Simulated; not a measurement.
# Sn2Pt, a composed functional: a self-consistent calculation at fixed positions

Program: an electronic-structure code (development build), plane waves with its own PAW datasets. The cell matches entry 1539835 of the Crystallography Open Database, at 1.045 times its volume per atom.

## Input

Lengths are in Å, energies in eV and positions fractional. Keys for the starting density, mixing and convergence are left out.

```yaml
crystal:
  lattice:
    - [0.0, 3.26668968, 3.26668968]
    - [3.26668968, 0.0, 3.26668968]
    - [3.26668968, 3.26668968, 0.0]
  atoms:
    - { symbol: Sn, position: [0.25, 0.25, 0.25] }
    - { symbol: Sn, position: [0.75, 0.75, 0.75] }
    - { symbol: Pt, position: [0.0, 0.0, 0.0] }
kpoints:
  mp_grid: { grid: [5, 5, 5], shift: [0.0, 0.0, 0.0] }
magnetization:
  spin_polarized: false
scf:
  occupations: { method: gaussian, width: 0.03 }
  lower_state_search: "off"
hamiltonian:
  pseudopotentials: { kind: paw }
  xc:
    exchange: { pbe: { weight: 1.0, kappa: 0.547, mu: 0.1593 } }
    correlation: pbe
basis:
  ecutwfc: 420
```

## Result

- Free energy: -24358.0239 eV per cell, -8119.3413 eV per atom (its zero depends on the PAW datasets)
- Energy extrapolated to zero smearing: -24358.0222 eV per cell
- Valence electrons: 46
- k-points at the start of the run: 10
- Spin: not polarised

Electrons near each atom are the smooth valence density's integral over a sphere (radii in Å: Sn 1.40, Pt 1.40). The spheres may overlap, only waves up to 11 Å⁻¹ are summed, and the values aren't ionic charges.

| Atom | Electrons |
|---|---|
| Sn 1 | 12.23 |
| Sn 2 | 12.23 |
| Pt 3 | 17.04 |

Long-wave Fourier components of the smooth valence density, as its integral over the cell times exp(-iG·r), in electrons:

| h k l | d, Å | Re | Im |
|---|---|---|---|
| 0 1 0 | 3.772 | 13.0 | 0.00 |
| 1 0 0 | 3.772 | 13.0 | 0.00 |
| 0 0 1 | 3.772 | 13.0 | 0.00 |
| 1 1 1 | 3.772 | 13.0 | 0.00 |
| 1 1 0 | 3.267 | -5.74 | 0.00 |
| 0 1 1 | 3.267 | -5.74 | 0.00 |
| 1 0 1 | 3.267 | -5.74 | 0.00 |
| 1 -1 0 | 2.310 | 20.4 | 0.00 |
| 0 1 -1 | 2.310 | 20.4 | 0.00 |
| 1 0 -1 | 2.310 | 20.4 | 0.00 |
| 1 2 1 | 2.310 | 20.4 | 0.00 |
| 2 1 1 | 2.310 | 20.4 | 0.00 |
| 1 1 2 | 2.310 | 20.4 | 0.00 |
| 0 2 1 | 1.970 | 6.08 | 0.00 |

This state isn't known to be the ground state.
